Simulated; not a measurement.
# Ag2Sc2O4, a composed functional: a self-consistent calculation at fixed positions

Program: an electronic-structure code (development build), plane waves with its own PAW datasets. The cell is strained, with displaced atoms. It was generated, and needn't be a real material.

## Input

Lengths are in Å, energies in eV and positions fractional. Keys for the starting density, mixing and convergence are left out.

```yaml
crystal:
  lattice:
    - [1.652017, 2.868417, 0.012333]
    - [-1.630927, 2.856241, 0.010952]
    - [0.00529, 0.051504, 12.708951]
  atoms:
    - { symbol: Ag, position: [0.467161, 0.273306, 0.254731] }
    - { symbol: Ag, position: [0.64238, 0.604047, 0.746629] }
    - { symbol: Sc, position: [0.003347, 0.001397, 0.997462] }
    - { symbol: Sc, position: [0.933776, 0.915441, 0.505996] }
    - { symbol: O, position: [0.353513, 0.363705, 0.0852] }
    - { symbol: O, position: [0.736643, 0.602067, 0.615492] }
    - { symbol: O, position: [0.347967, 0.258375, 0.421563] }
    - { symbol: O, position: [0.670587, 0.621586, 0.916377] }
kpoints:
  mp_grid: { grid: [6, 6, 2], shift: [0.5, 0.0, 0.0] }
magnetization:
  spin_polarized: false
scf:
  occupations: { method: gaussian, width: 0.0504 }
  lower_state_search: "off"
hamiltonian:
  pseudopotentials: { kind: paw }
  xc: { exchange: r2scan, correlation: pbesol }
basis:
  ecutwfc: 500
```

## Result

- Free energy: -21799.6518 eV per cell, -2724.9565 eV per atom (its zero depends on the PAW datasets)
- Energy extrapolated to zero smearing: -21799.6518 eV per cell
- Valence electrons: 84
- k-points at the start of the run: 36
- Spin: not polarised

Electrons near each atom are the smooth valence density's integral over a sphere (radii in Å: Ag 1.40, Sc 1.40, O 0.95). The spheres may overlap, only waves up to 11 Å⁻¹ are summed, and the values aren't ionic charges.

| Atom | Electrons |
|---|---|
| Ag 1 | 17.94 |
| Ag 2 | 18.76 |
| Sc 3 | 9.76 |
| Sc 4 | 9.77 |
| O 5 | 5.70 |
| O 6 | 5.92 |
| O 7 | 5.73 |
| O 8 | 5.74 |

Long-wave Fourier components of the smooth valence density, as the integral over the cell of the density times exp(-iG·r), in electrons:

| h k l | d, Å | Re | Im |
|---|---|---|---|
| 0 0 1 | 12.709 | -0.32 | 1.68 |
| 0 0 2 | 6.354 | -6.20 | -1.11 |
| 0 0 3 | 4.236 | 4.69 | 0.27 |
| 0 0 4 | 3.177 | 28.0 | 2.28 |
| 1 1 0 | 2.862 | 1.15 | 3.81 |
| 1 0 0 | 2.857 | -15.7 | 10.4 |
| 0 1 0 | 2.839 | -10.1 | -3.71 |
| 1 1 1 | 2.797 | 37.1 | -3.52 |
| 1 0 1 | 2.790 | -20.6 | 3.39 |
| 1 1 -1 | 2.787 | -26.1 | -5.83 |
| 1 0 -1 | 2.784 | 19.4 | -8.19 |
| 0 1 1 | 2.772 | -27.3 | -10.8 |
| 0 1 -1 | 2.768 | 24.6 | 8.49 |
| 1 1 2 | 2.618 | 6.81 | 4.42 |

This state isn't known to be the ground state.
